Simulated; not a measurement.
# TbBi, PBE +U: a self-consistent calculation at fixed positions

Program: an electronic-structure code (development build), plane waves with its own PAW datasets. The cell is strained, with displaced atoms. It was generated, and needn't be a real material.

## Input

Lengths are in Å, energies in eV and positions fractional. Keys for the starting density, mixing and convergence are left out.

```yaml
crystal:
  lattice:
    - [-0.016616, 3.248318, 3.180362]
    - [3.142376, -0.019879, 3.183625]
    - [3.111214, 3.22042, 0.011282]
  atoms:
    - { symbol: Tb, position: [0.995962, 0.017351, 0.00333] }
    - { symbol: Bi, position: [0.488243, 0.497084, 0.512714] }
kpoints:
  mp_grid: { grid: [5, 5, 5], shift: [0.0, 0.5, 0.5] }
magnetization:
  spin_polarized: true
scf:
  occupations: { method: fermi_dirac }
hamiltonian:
  pseudopotentials: { kind: paw }
  xc: pbe
  hubbard:
    projectors: all-electron-ortho-atomic
    sites: [{ species: Tb, l: f, u: 7.64, j: 0.7 }]
basis:
  ecutwfc: 420
```

## Result

- Free energy: -22341.6516 eV per cell, -11170.8258 eV per atom (its zero depends on the PAW datasets)
- Energy extrapolated to zero smearing: -22341.6476 eV per cell
- Valence electrons: 34
- k-points at the start of the run: 63
- Spin: collinear
- Total spin moment of the cell: about 6.0 μB

Electrons near each atom are the smooth valence density's integral over a sphere (radii in Å: Tb 1.40, Bi 1.40). The spheres may overlap, only waves up to 11 Å⁻¹ are summed, and the values aren't ionic charges. The spin moments are the program's own, from other spheres that don't overlap.

| Atom | Electrons | Spin moment, μB |
|---|---|---|
| Tb 1 | 16.62 | 6.05 |
| Bi 2 | 13.07 | -0.06 |

Eigenvalues of the Hubbard occupation matrices (spin up; spin down):

- Tb 1 4f: 1.00 1.00 1.00 1.00 1.00 1.00 1.00; 0.00 0.00 0.00 0.01 0.01 0.01 1.00

Long-wave Fourier components of the smooth valence density, as its integral over the cell times exp(-iG·r), in electrons:

| h k l | d, Å | Re | Im |
|---|---|---|---|
| 0 1 0 | 3.698 | 3.39 | -1.62 |
| 1 0 0 | 3.692 | 3.49 | -0.38 |
| 1 1 1 | 3.667 | 3.40 | -1.49 |
| 0 0 1 | 3.650 | 3.50 | 0.49 |
| 1 0 1 | 3.244 | 20.7 | 0.00 |
| 1 1 0 | 3.176 | 20.2 | -0.22 |
| 0 1 1 | 3.135 | 19.9 | -2.03 |
| 2 1 1 | 2.272 | 14.2 | -0.24 |
| 1 -1 0 | 2.271 | 14.2 | 1.49 |
| 0 1 -1 | 2.267 | 14.2 | -0.25 |
| 1 1 2 | 2.238 | 13.9 | -1.45 |
| 1 2 1 | 2.236 | 13.8 | -1.69 |
| 1 0 -1 | 2.226 | 13.8 | 1.20 |
| 2 0 1 | 1.955 | 3.31 | -0.06 |

This state isn't known to be the ground state. An open f shell has many self-consistent states, and a run often ends in a higher one.
